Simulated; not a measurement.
# Br2Mg, PBE0: a self-consistent calculation at fixed positions

Program: an electronic-structure code (development build), plane waves with its own PAW datasets. The cell is a known structure type with other elements put in, at an estimated volume. It was generated, and needn't be a real material.

## Input

Lengths are in Å, energies in eV and positions fractional. Keys for the starting density, mixing and convergence are left out.

```yaml
crystal:
  lattice:
    - [1.897239, 3.286113, 0.0]
    - [-1.897239, 3.286113, 0.0]
    - [0.0, -2.190739, 6.188673]
  atoms:
    - { symbol: Br, position: [0.273, 0.273, 0.819] }
    - { symbol: Br, position: [0.727, 0.727, 0.181] }
    - { symbol: Mg, position: [0.0, 0.0, 0.0] }
kpoints:
  mp_grid: { grid: [3, 3, 2], shift: [0, 0, 0] }
magnetization:
  spin_polarized: false
scf:
  occupations: { method: fermi_dirac, width: 0.0478 }
hamiltonian:
  pseudopotentials: { kind: paw }
  xc: pbe0
basis:
  ecutwfc: 420
```

## Result

The hybrid ran on the mesh above. Its free energy and density were then corrected to a 6×6×3 mesh, by adding the change that a PBE run showed between the two meshes.

- Free energy: -7497.7305 eV per cell, -2499.2435 eV per atom (its zero depends on the PAW datasets)
- Valence electrons: 24
- k-points at the start of the run: 8
- Spin: not polarised

Electrons near each atom are the smooth valence density's integral over a sphere (radii in Å: Br 1.40, Mg 1.40). The spheres may overlap, only waves up to 11 Å⁻¹ are summed, and the values aren't ionic charges.

| Atom | Electrons |
|---|---|
| Br 1 | 6.32 |
| Br 2 | 6.32 |
| Mg 3 | 9.45 |

Long-wave Fourier components of the smooth valence density, as the integral over the cell of the density times exp(-iG·r), in electrons:

| h k l | d, Å | Re | Im |
|---|---|---|---|
| 0 0 1 | 6.189 | 13.6 | 0.00 |
| 1 0 0 | 3.236 | 6.33 | 0.00 |
| 0 1 0 | 3.236 | 6.33 | 0.00 |
| 1 1 -1 | 3.236 | 6.33 | 0.00 |
| 1 0 -1 | 3.098 | 1.25 | 0.00 |
| 0 1 -1 | 3.098 | 1.25 | 0.00 |
| 1 1 0 | 3.098 | 1.25 | 0.00 |
| 0 0 2 | 3.094 | 3.39 | 0.00 |
| 1 0 1 | 2.682 | 10.6 | 0.00 |
| 0 1 1 | 2.682 | 10.6 | 0.00 |
| 1 1 -2 | 2.682 | 10.6 | 0.00 |
| 0 1 -2 | 2.461 | 3.98 | 0.00 |
| 1 0 -2 | 2.461 | 3.98 | 0.00 |
| 1 1 1 | 2.461 | 3.98 | 0.00 |

This state isn't known to be the ground state.
